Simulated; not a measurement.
# CaB6, PBEsol with spin-orbit coupling: a self-consistent calculation at fixed positions

Program: an electronic-structure code (development build), plane waves with its own PAW datasets. The cell matches entry 1010302 of the Crystallography Open Database, at 1.035 times its volume per atom.

## Input

Lengths are in Å, energies in eV and positions fractional. Keys for the starting density, mixing and convergence are left out.

```yaml
crystal:
  lattice:
    - [4.19801785, 0.0, 0.0]
    - [0.0, 4.19801785, 0.0]
    - [0.0, 0.0, 4.19801785]
  atoms:
    - { symbol: Ca, position: [0.0, 0.0, 0.0] }
    - { symbol: B, position: [0.5, 0.5, 0.2] }
    - { symbol: B, position: [0.5, 0.5, 0.8] }
    - { symbol: B, position: [0.2, 0.5, 0.5] }
    - { symbol: B, position: [0.8, 0.5, 0.5] }
    - { symbol: B, position: [0.5, 0.2, 0.5] }
    - { symbol: B, position: [0.5, 0.8, 0.5] }
kpoints:
  mp_grid: { grid: [4, 4, 4], shift: [0.5, 0.5, 0.5] }
magnetization:
  noncollinear: true
  spin_orbit: true
scf:
  occupations: { method: fermi_dirac }
hamiltonian:
  pseudopotentials: { kind: paw_fr }
  xc: pbesol
basis:
  ecutwfc: 420
```

## Result

- Free energy: -2712.4709 eV per cell, -387.4958 eV per atom (its zero depends on the PAW datasets)
- Energy extrapolated to zero smearing: -2712.4709 eV per cell
- Valence electrons: 28
- k-points at the start of the run: 4
- Spin: spinor wavefunctions, with every site's spin moment under 0.01 μB

Electrons near each atom are the smooth valence density's integral over a sphere (radii in Å: Ca 1.40, B 1.15). The spheres may overlap, only waves up to 11 Å⁻¹ are summed, and the values aren't ionic charges.

| Atom | Electrons |
|---|---|
| Ca 1 | 8.33 |
| B 2 | 3.46 |
| B 3 | 3.46 |
| B 4 | 3.46 |
| B 5 | 3.46 |
| B 6 | 3.46 |
| B 7 | 3.46 |

Long-wave Fourier components of the smooth valence density, as its integral over the cell times exp(-iG·r), in electrons:

| h k l | d, Å | Re | Im |
|---|---|---|---|
| 0 0 1 | 4.198 | 0.04 | 0.00 |
| 0 1 0 | 4.198 | 0.04 | 0.00 |
| 1 0 0 | 4.198 | 0.04 | 0.00 |
| 0 1 1 | 2.968 | 6.54 | 0.00 |
| 0 1 -1 | 2.968 | 6.54 | 0.00 |
| 1 0 1 | 2.968 | 6.54 | 0.00 |
| 1 0 -1 | 2.968 | 6.54 | 0.00 |
| 1 1 0 | 2.968 | 6.54 | 0.00 |
| 1 -1 0 | 2.968 | 6.54 | 0.00 |
| 1 1 1 | 2.424 | 6.40 | 0.00 |
| 1 1 -1 | 2.424 | 6.40 | 0.00 |
| 1 -1 1 | 2.424 | 6.40 | 0.00 |
| 1 -1 -1 | 2.424 | 6.40 | 0.00 |
| 0 0 2 | 2.099 | 5.31 | 0.00 |

This state isn't known to be the ground state.
